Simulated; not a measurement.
# Al4O6, a composed functional: a self-consistent calculation at fixed positions

Program: an electronic-structure code (development build), plane waves with its own PAW datasets. The cell is a known structure type with other elements put in, at an estimated volume, with no exact symmetry. It was generated, and needn't be a real material.

## Input

Lengths are in Å, energies in eV and positions fractional. Keys for the starting density, mixing and convergence are left out.

```yaml
crystal:
  lattice:
    - [4.76579473, -0.00251725, 0.00247261]
    - [-2.38507726, 4.1507003, 0.00262379]
    - [0.00370536, -2.76223194, 4.35773395]
  atoms:
    - { symbol: Al, position: [0.361884, 0.724119, 0.050734] }
    - { symbol: Al, position: [0.214588, 0.360952, 0.465535] }
    - { symbol: Al, position: [0.651991, 0.278077, 0.924728] }
    - { symbol: Al, position: [0.861637, 0.715448, 0.575418] }
    - { symbol: O, position: [0.526342, 0.43229, 0.702775] }
    - { symbol: O, position: [0.225154, 0.796487, 0.774167] }
    - { symbol: O, position: [0.983954, 0.235087, 0.790757] }
    - { symbol: O, position: [0.444293, 0.496755, 0.243819] }
    - { symbol: O, position: [0.791667, 0.169367, 0.248763] }
    - { symbol: O, position: [0.086174, 0.868013, 0.268428] }
kpoints:
  mp_grid: { grid: [5, 5, 4], shift: [0.5, 0.5, 0.5] }
magnetization:
  spin_polarized: false
scf:
  occupations: { method: fermi_dirac, width: 0.0127 }
  lower_state_search: "off"
hamiltonian:
  pseudopotentials: { kind: paw }
  xc:
    exchange: { pbe: { weight: 1.0, kappa: 0.583, mu: 0.2432 } }
    correlation: lda
basis:
  ecutwfc: 420
```

## Result

- Free energy: -5674.4392 eV per cell, -567.4439 eV per atom (its zero depends on the PAW datasets)
- Energy extrapolated to zero smearing: -5674.4392 eV per cell
- Valence electrons: 48
- k-points at the start of the run: 50
- Spin: not polarised

Electrons near each atom are the smooth valence density's integral over a sphere (radii in Å: Al 1.40, O 0.95). The spheres may overlap, only waves up to 11 Å⁻¹ are summed, and the values aren't ionic charges.

| Atom | Electrons |
|---|---|
| Al 1 | 4.03 |
| Al 2 | 5.02 |
| Al 3 | 3.39 |
| Al 4 | 3.43 |
| O 5 | 6.00 |
| O 6 | 6.01 |
| O 7 | 5.96 |
| O 8 | 5.94 |
| O 9 | 5.88 |
| O 10 | 5.89 |

Long-wave Fourier components of the smooth valence density, as its integral over the cell times exp(-iG·r), in electrons:

| h k l | d, Å | Re | Im |
|---|---|---|---|
| 0 0 1 | 4.360 | 0.18 | -0.16 |
| 0 1 -1 | 3.953 | 0.18 | 3.02 |
| 1 -1 0 | 3.942 | 1.71 | 0.34 |
| 1 0 0 | 3.941 | 1.51 | -3.38 |
| 0 1 0 | 3.507 | -2.71 | -2.93 |
| 1 -1 1 | 3.495 | -2.67 | -0.17 |
| 1 0 -1 | 3.490 | -2.47 | -0.51 |
| 1 0 1 | 2.566 | 4.66 | -0.37 |
| 0 1 -2 | 2.566 | 1.28 | -1.59 |
| 1 -1 -1 | 2.565 | -2.37 | 4.19 |
| 1 -2 1 | 2.394 | -11.9 | 1.25 |
| 1 1 -1 | 2.391 | -6.90 | 1.35 |
| 2 -1 0 | 2.383 | -12.6 | 1.57 |
| 0 1 1 | 2.215 | 1.72 | -2.63 |

This state isn't known to be the ground state.
